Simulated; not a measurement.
# KNi2Ge9, a composed functional: a self-consistent calculation at fixed positions

Program: an electronic-structure code (development build), plane waves with its own PAW datasets. The cell is a known structure type with other elements put in, at an estimated volume. It was generated, and needn't be a real material.

## Input

Lengths are in Å, energies in eV and positions fractional. Keys for the starting density, mixing and convergence are left out.

```yaml
crystal:
  lattice:
    - [3.961286, 6.861146, 0.0]
    - [-3.961286, 6.861146, 0.0]
    - [0.0, 0.0, 3.819127]
  atoms:
    - { symbol: K, position: [0.0, 0.0, 0.0] }
    - { symbol: Ni, position: [0.3333, 0.3334, 0.0] }
    - { symbol: Ni, position: [0.6666, 0.6667, 0.0] }
    - { symbol: Ge, position: [0.20837, 0.20837, 0.5] }
    - { symbol: Ge, position: [0.79163, 0.41674, 0.5] }
    - { symbol: Ge, position: [0.58326, 0.20837, 0.5] }
    - { symbol: Ge, position: [0.79163, 0.79163, 0.5] }
    - { symbol: Ge, position: [0.20837, 0.58326, 0.5] }
    - { symbol: Ge, position: [0.41674, 0.79163, 0.5] }
    - { symbol: Ge, position: [0.0, 0.5, 0.0] }
    - { symbol: Ge, position: [0.5, 0.5, 0.0] }
    - { symbol: Ge, position: [0.5, 0.0, 0.0] }
kpoints:
  mp_grid: { grid: [3, 3, 5], shift: [0.0, 0.0, 0.0] }
magnetization:
  spin_polarized: false
scf:
  occupations: { method: fermi_dirac }
  lower_state_search: "off"
hamiltonian:
  pseudopotentials: { kind: paw }
  xc: { exchange: { rpbe: 0.77, b88: 0.23 }, correlation: pbesol }
basis:
  ecutwfc: 420
```

## Result

- Free energy: -52013.0612 eV per cell, -4334.4218 eV per atom (its zero depends on the PAW datasets)
- Energy extrapolated to zero smearing: -52012.9889 eV per cell
- Valence electrons: 171
- k-points at the start of the run: 12
- Spin: not polarised

Electrons near each atom are the smooth valence density's integral over a sphere (radii in Å: K 1.40, Ni 1.38, Ge 1.40). The spheres may overlap, only waves up to 11 Å⁻¹ are summed, and the values aren't ionic charges.

| Atom | Electrons |
|---|---|
| K 1 | 7.82 |
| Ni 2 | 18.29 |
| Ni 3 | 18.29 |
| Ge 4 | 12.90 |
| Ge 5 | 12.90 |
| Ge 6 | 12.90 |
| Ge 7 | 12.90 |
| Ge 8 | 12.90 |
| Ge 9 | 12.90 |
| Ge 10 | 13.11 |
| Ge 11 | 13.12 |
| Ge 12 | 13.11 |

Long-wave Fourier components of the smooth valence density, as its integral over the cell times exp(-iG·r), in electrons:

| h k l | d, Å | Re | Im |
|---|---|---|---|
| 1 0 0 | 6.861 | -31.0 | -0.01 |
| 0 1 0 | 6.861 | -31.0 | 0.01 |
| 1 1 0 | 6.861 | -31.0 | 0.00 |
| 1 -1 0 | 3.961 | 16.3 | 0.02 |
| 2 1 0 | 3.961 | 16.3 | 0.01 |
| 1 2 0 | 3.961 | 16.3 | -0.01 |
| 0 0 1 | 3.819 | 3.45 | 0.00 |
| 2 0 0 | 3.431 | -3.37 | -0.01 |
| 0 2 0 | 3.431 | -3.37 | 0.01 |
| 2 2 0 | 3.431 | -3.38 | 0.00 |
| 0 1 1 | 3.337 | -12.0 | 0.00 |
| 0 1 -1 | 3.337 | -12.0 | 0.00 |
| 1 0 1 | 3.337 | -12.0 | 0.00 |
| 1 0 -1 | 3.337 | -12.0 | 0.00 |

This state isn't known to be the ground state.
